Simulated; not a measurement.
# VO2Li, LDA: a self-consistent calculation at fixed positions

Program: an electronic-structure code (development build), plane waves with its own PAW datasets. The cell is strained, with displaced atoms. It was generated, and needn't be a real material.

## Input

Lengths are in Å, energies in eV and positions fractional. Keys for the starting density, mixing and convergence are left out.

```yaml
crystal:
  lattice:
    - [2.884607, 0.099283, 0.022637]
    - [-1.356322, 2.431376, -0.062633]
    - [-1.374354, 0.674523, 4.883488]
  atoms:
    - { symbol: V, position: [0.497495, 0.517119, 0.500569], spin: 2, spin_axis: [1.0, 0.0, 0.0] }
    - { symbol: O, position: [0.245103, 0.753599, 0.734029] }
    - { symbol: O, position: [0.765336, 0.243336, 0.272299] }
    - { symbol: Li, position: [0.002251, 0.02109, 0.00257] }
kpoints:
  mp_grid: { grid: [7, 7, 4], shift: [0.0, 0.5, 0.0] }
magnetization:
  noncollinear: true
  spin_orbit: false
  spin_spiral: { q: [0.5, 0.0, 0.0] }
scf:
  occupations: { method: fermi_dirac }
hamiltonian:
  pseudopotentials: { kind: paw }
  xc: lda
basis:
  ecutwfc: 420
```

## Result

- Free energy: -4176.8195 eV per cell, -1044.2049 eV per atom (its zero depends on the PAW datasets)
- Energy extrapolated to zero smearing: -4176.7788 eV per cell
- Valence electrons: 28
- k-points at the start of the run: 99
- Spin: spinor wavefunctions

Electrons near each atom are the smooth valence density's integral over a sphere (radii in Å: V 1.40, O 0.95, Li 1.40). The spheres may overlap, only waves up to 11 Å⁻¹ are summed, and the values aren't ionic charges. The spin moments are the program's own, under a smooth weight round each atom that overlaps its neighbours', so an atom can show some of a neighbour's spin and they needn't add up to the total. Each is in the spiral's frame at its atom.

| Atom | Electrons | Spin moment (x, y, z), μB |
|---|---|---|
| V 1 | 13.13 | 0.96, 0.00, 0.00 |
| O 2 | 5.73 | 0.05, 0.05, 0.00 |
| O 3 | 5.73 | 0.04, -0.04, 0.00 |
| Li 4 | 3.41 | 0.00, 0.00, 0.00 |

Long-wave Fourier components of the smooth valence density, as its integral over the cell times exp(-iG·r), in electrons:

| h k l | d, Å | Re | Im |
|---|---|---|---|
| 0 0 1 | 4.908 | -9.57 | 0.03 |
| 1 0 0 | 2.527 | -5.07 | -0.15 |
| 0 1 0 | 2.458 | -5.12 | 0.54 |
| 0 0 2 | 2.454 | 1.31 | 0.19 |
| 1 0 -1 | 2.429 | 1.12 | 0.24 |
| 1 -1 -1 | 2.371 | -4.98 | -0.65 |
| 1 -1 0 | 2.321 | 1.09 | 1.34 |
| 0 1 1 | 2.316 | 1.09 | -0.92 |
| 1 0 1 | 2.100 | 13.9 | -0.30 |
| 0 1 -1 | 2.095 | 13.9 | -0.62 |
| 1 -1 -2 | 1.988 | 13.0 | 0.94 |
| 1 0 -2 | 1.941 | -3.06 | -0.10 |
| 1 -1 1 | 1.902 | -2.71 | -0.57 |
| 0 1 2 | 1.856 | -2.65 | 0.34 |

This state isn't known to be the ground state.
